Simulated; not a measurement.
# Ni2Cu2, a composed functional: a self-consistent calculation at fixed positions

Program: an electronic-structure code (development build), plane waves with its own PAW datasets. The cell is a known structure type with other elements put in, at an estimated volume. It was generated, and needn't be a real material.

## Input

Lengths are in Å, energies in eV and positions fractional. Keys for the starting density, mixing and convergence are left out.

```yaml
crystal:
  lattice:
    - [3.28683405, 0.0, 0.0]
    - [-1.64341652, 2.84648529, 0.0]
    - [0.0, 0.0, 5.38905614]
  atoms:
    - { symbol: Ni, position: [0.33333, 0.66667, 0.0], spin: 2.0 }
    - { symbol: Ni, position: [0.66666, 0.33333, 0.5], spin: -2.0 }
    - { symbol: Cu, position: [0.33333, 0.66667, 0.385], spin: 1.0 }
    - { symbol: Cu, position: [0.66666, 0.33333, 0.885], spin: -1.0 }
kpoints:
  mp_grid: { grid: [6, 6, 4], shift: [0, 0, 0] }
magnetization:
  spin_polarized: true
scf:
  occupations: { method: gaussian, width: 0.1392 }
hamiltonian:
  pseudopotentials: { kind: paw }
  xc:
    exchange: pbe
    correlation: pbe
    exx: [{ coeff: 0.29, omega: 0.922 }, { coeff: 0.108 }]
basis:
  ecutwfc: 420
```

## Result

- Free energy: -24915.6955 eV per cell, -6228.9239 eV per atom (its zero depends on the PAW datasets)
- Energy extrapolated to zero smearing: -24915.6941 eV per cell
- Valence electrons: 74
- k-points at the start of the run: 24
- Spin: collinear
- Total spin moment of the cell: about 0.0 μB

Electrons near each atom are the smooth valence density's integral over a sphere (radii in Å: Ni 1.38, Cu 1.40). The spheres may overlap, only waves up to 11 Å⁻¹ are summed, and the values aren't ionic charges. The spin moments are the program's own, from other spheres that don't overlap.

| Atom | Electrons | Spin moment, μB |
|---|---|---|
| Ni 1 | 18.60 | 0.81 |
| Ni 2 | 18.60 | -0.81 |
| Cu 3 | 19.82 | -0.10 |
| Cu 4 | 19.82 | 0.10 |

Long-wave Fourier components of the smooth valence density, as its integral over the cell times exp(-iG·r), in electrons:

| h k l | d, Å | Re | Im |
|---|---|---|---|
| 0 1 0 | 2.846 | -27.5 | 0.00 |
| 1 0 0 | 2.846 | -27.5 | 0.00 |
| 1 -1 0 | 2.846 | -27.5 | 0.00 |
| 0 0 2 | 2.695 | 29.1 | 27.4 |
| 0 1 1 | 2.517 | 15.2 | 4.15 |
| 0 1 -1 | 2.517 | -15.2 | 4.15 |
| 1 -1 1 | 2.517 | 15.3 | 4.11 |
| 1 -1 -1 | 2.517 | -15.3 | 4.11 |
| 1 0 1 | 2.517 | -15.3 | -4.08 |
| 1 0 -1 | 2.517 | 15.3 | -4.08 |
| 0 1 2 | 1.957 | -11.8 | -11.0 |
| 0 1 -2 | 1.957 | -11.8 | 11.0 |
| 1 0 2 | 1.957 | -11.8 | -11.3 |
| 1 0 -2 | 1.957 | -11.8 | 11.3 |

This state isn't known to be the ground state.
